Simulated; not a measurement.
# Pb2Ti2O6, PBE +U: a self-consistent calculation at fixed positions

Program: an electronic-structure code (development build), plane waves with its own PAW datasets. The cell matches entry 9011190 of the Crystallography Open Database, at 1.044 times its volume per atom.

## Input

Lengths are in Å, energies in eV and positions fractional. Keys for the starting density, mixing and convergence are left out.

```yaml
crystal:
  lattice:
    - [3.95113858, 3.95113858, 0.0]
    - [3.95113858, -3.95113858, 0.0]
    - [0.0, 0.0, 4.23111657]
  atoms:
    - { symbol: Pb, position: [0.0, 0.0, 0.0] }
    - { symbol: Pb, position: [0.5, 0.5, 0.0] }
    - { symbol: Ti, position: [0.0, 0.5, 0.54] }
    - { symbol: Ti, position: [0.5, 0.0, 0.54] }
    - { symbol: O, position: [0.0, 0.5, 0.118] }
    - { symbol: O, position: [0.5, 0.0, 0.118] }
    - { symbol: O, position: [0.25, 0.25, 0.621] }
    - { symbol: O, position: [0.75, 0.75, 0.621] }
    - { symbol: O, position: [0.25, 0.75, 0.621] }
    - { symbol: O, position: [0.75, 0.25, 0.621] }
kpoints:
  mp_grid: { grid: [3, 3, 4], shift: [0.5, 0.5, 0.0] }
magnetization:
  spin_polarized: false
scf:
  occupations: { method: fermi_dirac }
hamiltonian:
  pseudopotentials: { kind: paw }
  xc: pbe
  hubbard: { projectors: atomic, sites: [{ species: Ti, l: d, u_eff: 5.36 }] }
basis:
  ecutwfc: 420
```

## Result

- Free energy: -32212.8709 eV per cell, -3221.2871 eV per atom (its zero depends on the PAW datasets)
- Energy extrapolated to zero smearing: -32212.8709 eV per cell
- Valence electrons: 88
- k-points at the start of the run: 9
- Spin: not polarised

Electrons near each atom are the smooth valence density's integral over a sphere (radii in Å: Pb 1.40, Ti 1.40, O 0.95). The spheres may overlap, only waves up to 11 Å⁻¹ are summed, and the values aren't ionic charges.

| Atom | Electrons |
|---|---|
| Pb 1 | 11.82 |
| Pb 2 | 11.82 |
| Ti 3 | 11.75 |
| Ti 4 | 11.75 |
| O 5 | 5.68 |
| O 6 | 5.68 |
| O 7 | 5.70 |
| O 8 | 5.70 |
| O 9 | 5.70 |
| O 10 | 5.70 |

Eigenvalues of the Hubbard occupation matrices (for one spin):

- Ti 3 3d: 0.23 0.30 0.30 0.46 0.48
- Ti 4 3d: 0.23 0.30 0.30 0.46 0.48

Long-wave Fourier components of the smooth valence density, as its integral over the cell times exp(-iG·r), in electrons:

| h k l | d, Å | Re | Im |
|---|---|---|---|
| 0 0 1 | 4.231 | -5.07 | 11.7 |
| 1 1 0 | 3.951 | -8.57 | 0.00 |
| 1 -1 0 | 3.951 | -8.57 | 0.00 |
| 1 1 1 | 2.888 | 21.2 | 2.51 |
| 1 1 -1 | 2.888 | 21.2 | -2.51 |
| 1 -1 1 | 2.888 | 21.2 | 2.51 |
| 1 -1 -1 | 2.888 | 21.2 | -2.51 |
| 0 2 0 | 2.794 | 18.6 | 0.00 |
| 2 0 0 | 2.794 | 18.6 | 0.00 |
| 0 2 1 | 2.332 | 16.0 | -12.3 |
| 0 2 -1 | 2.332 | 16.0 | 12.3 |
| 2 0 1 | 2.332 | 16.0 | -12.3 |
| 2 0 -1 | 2.332 | 16.0 | 12.3 |
| 0 0 2 | 2.116 | 19.5 | -24.6 |

This state isn't known to be the ground state.
